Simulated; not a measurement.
# Pb2Tl4Zr2S8, a composed functional: a self-consistent calculation at fixed positions

Program: an electronic-structure code (development build), plane waves with its own PAW datasets. The cell is a slab in vacuum. It was generated, and needn't be a real material.

## Input

Lengths are in Å, energies in eV and positions fractional. Keys for the starting density, mixing and convergence are left out.

```yaml
crystal:
  lattice:
    - [6.854793, 0.0, 0.0]
    - [2.51005, -14.616135, 0.0]
    - [0.0, 0.0, 20.55936429]
  atoms:
    - { symbol: Pb, position: [0.78783, 0.829299, 0.47463052] }
    - { symbol: Pb, position: [0.255972, 0.960152, 0.42596081] }
    - { symbol: Tl, position: [0.937263, 0.084739, 0.58220605] }
    - { symbol: Tl, position: [0.791684, 0.31657, 0.48307966] }
    - { symbol: Tl, position: [0.336858, 0.197693, 0.53761055] }
    - { symbol: Tl, position: [0.271506, 0.45029, 0.43515838] }
    - { symbol: Zr, position: [0.910704, 0.576979, 0.58656309] }
    - { symbol: Zr, position: [0.365281, 0.691922, 0.52390502] }
    - { symbol: S, position: [0.991557, 0.120486, 0.43235467] }
    - { symbol: S, position: [0.596384, 0.545074, 0.51902257] }
    - { symbol: S, position: [0.053814, 0.636137, 0.47255848] }
    - { symbol: S, position: [0.654703, 0.730824, 0.58520372] }
    - { symbol: S, position: [0.594583, 0.024697, 0.49091953] }
    - { symbol: S, position: [0.095164, 0.419917, 0.56196637] }
    - { symbol: S, position: [0.467088, 0.762342, 0.41343691] }
    - { symbol: S, position: [0.159835, 0.857791, 0.55878537] }
kpoints:
  mp_grid: { grid: [3, 2, 1], shift: [0.0, 0.0, 0.0] }
magnetization:
  spin_polarized: false
scf:
  occupations: { method: gaussian, width: 0.02 }
  lower_state_search: "off"
hamiltonian:
  pseudopotentials: { kind: paw }
  xc: { exchange: r2scan, correlation: pbe }
efield:
  axis: 3
  dipole_correction: true
basis:
  ecutwfc: 500
```

## Result

- Free energy: -85307.6131 eV per cell, -5331.7258 eV per atom (its zero depends on the PAW datasets)
- Energy extrapolated to zero smearing: -85307.6131 eV per cell
- Valence electrons: 152
- k-points at the start of the run: 4
- Spin: not polarised

Electrons near each atom are the smooth valence density's integral over a sphere (radii in Å: Pb 1.40, Tl 1.40, Zr 1.40, S 1.32). The spheres may overlap, only waves up to 11 Å⁻¹ are summed, and the values aren't ionic charges.

| Atom | Electrons |
|---|---|
| Pb 1 | 11.75 |
| Pb 2 | 11.76 |
| Tl 3 | 11.10 |
| Tl 4 | 11.10 |
| Tl 5 | 11.11 |
| Tl 6 | 11.12 |
| Zr 7 | 9.72 |
| Zr 8 | 9.83 |
| S 9 | 5.14 |
| S 10 | 5.34 |
| S 11 | 5.27 |
| S 12 | 5.37 |
| S 13 | 5.14 |
| S 14 | 5.27 |
| S 15 | 5.22 |
| S 16 | 5.17 |

Long-wave Fourier components of the smooth valence density, as its integral over the cell times exp(-iG·r), in electrons:

| h k l | d, Å | Re | Im |
|---|---|---|---|
| 0 0 1 | 20.559 | -140 | 3.51 |
| 0 1 0 | 14.616 | 2.30 | 12.3 |
| 0 1 1 | 11.913 | -1.08 | -15.1 |
| 0 1 -1 | 11.913 | -2.12 | -6.46 |
| 0 0 2 | 10.280 | 107 | -5.26 |
| 0 1 2 | 8.408 | -1.32 | 14.0 |
| 0 1 -2 | 8.408 | 0.85 | -0.39 |
| 0 2 0 | 7.308 | 0.65 | -6.62 |
| 0 2 1 | 6.886 | 14.2 | 2.19 |
| 0 2 -1 | 6.886 | -12.5 | 8.24 |
| 0 0 3 | 6.853 | -64.7 | 4.43 |
| 1 0 0 | 6.756 | 10.4 | -7.73 |
| 1 1 0 | 6.571 | -1.67 | -11.0 |
| 1 0 1 | 6.418 | -16.7 | 14.0 |

This state isn't known to be the ground state.
